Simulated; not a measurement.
# H2O4In2, PBEsol with spin-orbit coupling: a self-consistent calculation at fixed positions

Program: an electronic-structure code (development build), plane waves with its own PAW datasets. The cell is a known structure type with other elements put in, at an estimated volume, with no exact symmetry. It was generated, and needn't be a real material.

## Input

Lengths are in Å, energies in eV and positions fractional. Keys for the starting density, mixing and convergence are left out.

```yaml
crystal:
  lattice:
    - [5.21971764, 0.05772839, -0.00462602]
    - [0.05004632, 4.42148633, 0.01225916]
    - [-0.00287628, 0.00879164, 3.22004417]
  atoms:
    - { symbol: H, position: [0.499549, 0.206202, 0.040686] }
    - { symbol: H, position: [0.028008, 0.753272, 0.489798] }
    - { symbol: O, position: [0.599797, 0.013406, 0.023487] }
    - { symbol: O, position: [0.120904, 0.984318, 0.478939] }
    - { symbol: O, position: [0.35797, 0.475808, 0.996208] }
    - { symbol: O, position: [0.877063, 0.505668, 0.533027] }
    - { symbol: In, position: [0.006675, 0.28266, 0.021649] }
    - { symbol: In, position: [0.495717, 0.756001, 0.521456] }
kpoints:
  mp_grid: { grid: [4, 4, 6], shift: [0.0, 0.0, 0.5] }
magnetization:
  noncollinear: true
  spin_orbit: true
scf:
  occupations: { method: fermi_dirac, width: 0.0548 }
hamiltonian:
  pseudopotentials: { kind: paw_fr }
  xc: pbesol
basis:
  ecutwfc: 420
```

## Result

- Free energy: -13329.6645 eV per cell, -1666.2081 eV per atom (its zero depends on the PAW datasets)
- Energy extrapolated to zero smearing: -13329.6645 eV per cell
- Valence electrons: 52
- k-points at the start of the run: 48
- Spin: spinor wavefunctions, with every site's spin moment under 0.01 μB

Electrons near each atom are the smooth valence density's integral over a sphere (radii in Å: H 0.66, O 0.95, In 1.40). The spheres may overlap, only waves up to 11 Å⁻¹ are summed, and the values aren't ionic charges.

| Atom | Electrons |
|---|---|
| H 1 | 1.08 |
| H 2 | 0.81 |
| O 3 | 5.92 |
| O 4 | 5.81 |
| O 5 | 5.76 |
| O 6 | 5.80 |
| In 7 | 12.04 |
| In 8 | 11.84 |

Long-wave Fourier components of the smooth valence density, as the integral over the cell of the density times exp(-iG·r), in electrons:

| h k l | d, Å | Re | Im |
|---|---|---|---|
| 1 0 0 | 5.219 | 0.00 | -1.90 |
| 0 1 0 | 4.421 | -1.42 | -0.32 |
| 1 1 0 | 3.411 | -3.11 | -14.1 |
| 1 -1 0 | 3.337 | -2.85 | 13.8 |
| 0 0 1 | 3.220 | 0.09 | -0.41 |
| 1 0 -1 | 2.743 | 1.33 | 0.22 |
| 1 0 1 | 2.738 | 0.18 | -2.01 |
| 0 1 1 | 2.610 | -3.35 | -17.3 |
| 2 0 0 | 2.609 | 14.8 | -0.20 |
| 0 1 -1 | 2.596 | 0.35 | -13.4 |
| 1 1 1 | 2.345 | -2.06 | 10.1 |
| 1 1 -1 | 2.338 | -3.29 | 10.7 |
| 1 -1 -1 | 2.323 | -1.23 | 9.79 |
| 1 -1 1 | 2.311 | -0.64 | 9.38 |

This state isn't known to be the ground state.
